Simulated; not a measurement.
# MgBi6As4, PBE: a self-consistent calculation at fixed positions

Program: an electronic-structure code (development build), plane waves with its own PAW datasets. The cell is a known structure type with other elements put in, at an estimated volume. It was generated, and needn't be a real material.

## Input

Lengths are in Å, energies in eV and positions fractional. Keys for the starting density, mixing and convergence are left out.

```yaml
crystal:
  lattice:
    - [4.237242, 7.339118, 0.0]
    - [-4.237242, 7.339118, 0.0]
    - [0.0, 0.0, 4.209853]
  atoms:
    - { symbol: Mg, position: [0.0, 0.0, 0.0] }
    - { symbol: Bi, position: [0.5346, 0.9308, 0.0] }
    - { symbol: Bi, position: [0.9308, 0.5346, 0.0] }
    - { symbol: Bi, position: [0.5346, 0.5346, 0.0] }
    - { symbol: Bi, position: [0.1939, 0.6122, 0.5] }
    - { symbol: Bi, position: [0.6122, 0.1939, 0.5] }
    - { symbol: Bi, position: [0.1939, 0.1939, 0.5] }
    - { symbol: As, position: [0.3333, 0.3334, 0.0] }
    - { symbol: As, position: [0.8133, 0.3734, 0.5] }
    - { symbol: As, position: [0.3734, 0.8133, 0.5] }
    - { symbol: As, position: [0.8133, 0.8133, 0.5] }
kpoints:
  mp_grid: { grid: [3, 3, 4], shift: [0.0, 0.0, 0.0] }
magnetization:
  spin_polarized: false
scf:
  occupations: { method: cold, width: 0.0249 }
  lower_state_search: "off"
hamiltonian:
  pseudopotentials: { kind: paw }
  xc: pbe
basis:
  ecutwfc: 420
```

## Result

- Free energy: -95722.7678 eV per cell, -8702.0698 eV per atom (its zero depends on the PAW datasets)
- Energy extrapolated to zero smearing: -95722.7679 eV per cell
- Valence electrons: 160
- k-points at the start of the run: 12
- Spin: not polarised

Electrons near each atom are the smooth valence density's integral over a sphere (radii in Å: Mg 1.40, Bi 1.40, As 1.40). The spheres may overlap, only waves up to 11 Å⁻¹ are summed, and the values aren't ionic charges.

| Atom | Electrons |
|---|---|
| Mg 1 | 8.64 |
| Bi 2 | 12.85 |
| Bi 3 | 12.85 |
| Bi 4 | 12.85 |
| Bi 5 | 12.90 |
| Bi 6 | 12.90 |
| Bi 7 | 12.90 |
| As 8 | 14.11 |
| As 9 | 14.05 |
| As 10 | 14.05 |
| As 11 | 14.05 |

Long-wave Fourier components of the smooth valence density, as its integral over the cell times exp(-iG·r), in electrons:

| h k l | d, Å | Re | Im |
|---|---|---|---|
| 0 1 0 | 7.339 | -11.5 | -1.30 |
| 1 0 0 | 7.339 | -11.5 | -1.31 |
| 1 1 0 | 7.339 | -11.5 | 1.31 |
| 1 2 0 | 4.237 | -4.33 | -0.01 |
| 1 -1 0 | 4.237 | -4.33 | 0.01 |
| 2 1 0 | 4.237 | -4.33 | 0.00 |
| 0 0 1 | 4.210 | -16.1 | 0.00 |
| 0 2 0 | 3.670 | -3.71 | 14.7 |
| 2 0 0 | 3.670 | -3.72 | 14.7 |
| 2 2 0 | 3.670 | -3.72 | -14.7 |
| 0 1 1 | 3.652 | -8.08 | -2.77 |
| 0 1 -1 | 3.652 | -8.08 | -2.77 |
| 1 0 1 | 3.652 | -8.07 | -2.77 |
| 1 0 -1 | 3.652 | -8.07 | -2.77 |

This state isn't known to be the ground state.
